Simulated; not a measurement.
# Ru2Ce2Si2, r2SCAN: a self-consistent calculation at fixed positions

Program: an electronic-structure code (development build), plane waves with its own PAW datasets. The cell matches entry 1536468 of the Crystallography Open Database, at 1.007 times its volume per atom.

## Input

Lengths are in Å, energies in eV and positions fractional. Keys for the starting density, mixing and convergence are left out.

```yaml
crystal:
  lattice:
    - [4.20651837, 0.0, 0.0]
    - [0.0, 4.20651837, 0.0]
    - [0.0, 0.0, 6.90963489]
  atoms:
    - { symbol: Ru, position: [0.75, 0.25, 0.0], spin: 4.09 }
    - { symbol: Ru, position: [0.25, 0.75, 0.0], spin: 4.09 }
    - { symbol: Ce, position: [0.25, 0.25, 0.676], spin: 0.0 }
    - { symbol: Ce, position: [0.75, 0.75, 0.324], spin: 0.0 }
    - { symbol: Si, position: [0.25, 0.25, 0.173] }
    - { symbol: Si, position: [0.75, 0.75, 0.827] }
kpoints:
  mp_grid: { grid: [4, 4, 3], shift: [0.5, 0.5, 0.5] }
magnetization:
  spin_polarized: true
scf:
  occupations: { method: fermi_dirac, width: 0.0255 }
  lower_state_search: "off"
hamiltonian:
  pseudopotentials: { kind: paw }
  xc: r2scan
basis:
  ecutwfc: 500
```

## Result

- Free energy: -26243.9257 eV per cell, -4373.9876 eV per atom (its zero depends on the PAW datasets)
- Valence electrons: 64
- Spin: collinear
- Total spin moment of the cell: about -2.2 μB

Electrons near each atom are the smooth valence density's integral over a sphere (radii in Å: Ru 1.40, Ce 1.40, Si 1.40). The spheres may overlap, only waves up to 11 Å⁻¹ are summed, and the values aren't ionic charges. The spin moments are the program's own, from other spheres that don't overlap.

| Atom | Electrons | Spin moment, μB |
|---|---|---|
| Ru 1 | 15.49 | 0.06 |
| Ru 2 | 15.49 | 0.06 |
| Ce 3 | 9.36 | -0.94 |
| Ce 4 | 9.36 | -0.94 |
| Si 5 | 3.82 | 0.01 |
| Si 6 | 3.82 | 0.01 |

Long-wave Fourier components of the smooth valence density, as its integral over the cell times exp(-iG·r), in electrons:

| h k l | d, Å | Re | Im |
|---|---|---|---|
| 0 0 1 | 6.910 | 23.3 | 0.00 |
| 0 1 1 | 3.593 | 7.67 | 0.00 |
| 0 1 -1 | 3.593 | -7.67 | 0.00 |
| 1 0 1 | 3.593 | 7.67 | 0.00 |
| 1 0 -1 | 3.593 | -7.67 | 0.00 |
| 0 0 2 | 3.455 | 13.0 | 0.00 |
| 1 1 0 | 2.974 | 8.11 | 0.00 |
| 1 -1 0 | 2.974 | -8.11 | 0.00 |
| 1 1 1 | 2.732 | 20.4 | 0.00 |
| 1 1 -1 | 2.732 | 20.4 | 0.00 |
| 1 -1 1 | 2.732 | -20.4 | 0.00 |
| 1 -1 -1 | 2.732 | -20.4 | 0.00 |
| 0 1 2 | 2.670 | -6.92 | 0.00 |
| 0 1 -2 | 2.670 | 6.92 | 0.00 |

This state isn't known to be the ground state. An open f shell has many self-consistent states, and a run often ends in a higher one.
